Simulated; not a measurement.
# Tl2Br4S6, r2SCAN +U: a self-consistent calculation at fixed positions

Program: an electronic-structure code (development build), plane waves with its own PAW datasets. The cell is a known structure type with other elements put in, at an estimated volume. It was generated, and needn't be a real material.

## Input

Lengths are in Å, energies in eV and positions fractional. Keys for the starting density, mixing and convergence are left out.

```yaml
crystal:
  lattice:
    - [4.951519, 5.86245, 0.0]
    - [4.951519, -5.86245, 0.0]
    - [0.0, 0.0, -5.90061]
  atoms:
    - { symbol: Tl, position: [0.6609, 0.3391, 0.75] }
    - { symbol: Tl, position: [0.3391, 0.6609, 0.25] }
    - { symbol: Br, position: [0.8518, 0.8518, 0.0] }
    - { symbol: Br, position: [0.1482, 0.1482, 0.5] }
    - { symbol: Br, position: [0.1482, 0.1482, 0.0] }
    - { symbol: Br, position: [0.8518, 0.8518, 0.5] }
    - { symbol: S, position: [0.1212, 0.8788, 0.75] }
    - { symbol: S, position: [0.8788, 0.1212, 0.25] }
    - { symbol: S, position: [0.6018, 0.8364, 0.75] }
    - { symbol: S, position: [0.3982, 0.1636, 0.25] }
    - { symbol: S, position: [0.8364, 0.6018, 0.25] }
    - { symbol: S, position: [0.1636, 0.3982, 0.75] }
kpoints:
  mp_grid: { grid: [3, 3, 3], shift: [0.5, 0.5, 0.0] }
magnetization:
  spin_polarized: false
scf:
  occupations: { method: fermi_dirac }
  lower_state_search: "off"
hamiltonian:
  pseudopotentials: { kind: paw }
  xc: r2scan
  hubbard:
    projectors: all-electron-ortho-atomic
    sites: [{ species: Br, l: p, u_eff: 2.52 }]
basis:
  ecutwfc: 500
```

## Result

- Free energy: -39502.8425 eV per cell, -3291.9035 eV per atom (its zero depends on the PAW datasets)
- Energy extrapolated to zero smearing: -39502.6217 eV per cell
- Valence electrons: 90
- k-points at the start of the run: 8
- Spin: not polarised

Electrons near each atom are the smooth valence density's integral over a sphere (radii in Å: Tl 1.40, Br 1.40, S 1.32). The spheres may overlap, only waves up to 11 Å⁻¹ are summed, and the values aren't ionic charges.

| Atom | Electrons |
|---|---|
| Tl 1 | 11.06 |
| Tl 2 | 11.06 |
| Br 3 | 6.27 |
| Br 4 | 6.27 |
| Br 5 | 6.27 |
| Br 6 | 6.27 |
| S 7 | 5.14 |
| S 8 | 5.14 |
| S 9 | 5.09 |
| S 10 | 5.09 |
| S 11 | 5.09 |
| S 12 | 5.09 |

Eigenvalues of the Hubbard occupation matrices (for one spin):

- Br 3 4p: 0.72 0.81 0.85
- Br 4 4p: 0.72 0.81 0.85
- Br 5 4p: 0.72 0.81 0.85
- Br 6 4p: 0.72 0.81 0.85

Long-wave Fourier components of the smooth valence density, as its integral over the cell times exp(-iG·r), in electrons:

| h k l | d, Å | Re | Im |
|---|---|---|---|
| 0 1 0 | 7.566 | 6.75 | 0.00 |
| 1 0 0 | 7.566 | 6.75 | 0.00 |
| 1 -1 0 | 5.862 | 14.7 | 0.00 |
| 1 1 0 | 4.952 | 6.46 | 0.00 |
| 0 1 1 | 4.653 | 8.16 | 0.00 |
| 0 1 -1 | 4.653 | -8.16 | 0.00 |
| 1 0 1 | 4.653 | -8.16 | 0.00 |
| 1 0 -1 | 4.653 | 8.16 | 0.00 |
| 1 -1 1 | 4.159 | 8.52 | 0.00 |
| 1 -1 -1 | 4.159 | -8.52 | 0.00 |
| 0 2 0 | 3.783 | -12.6 | 0.00 |
| 2 0 0 | 3.783 | -12.6 | 0.00 |
| 1 -2 0 | 3.635 | 22.2 | 0.00 |
| 2 -1 0 | 3.635 | 22.2 | 0.00 |

This state isn't known to be the ground state.
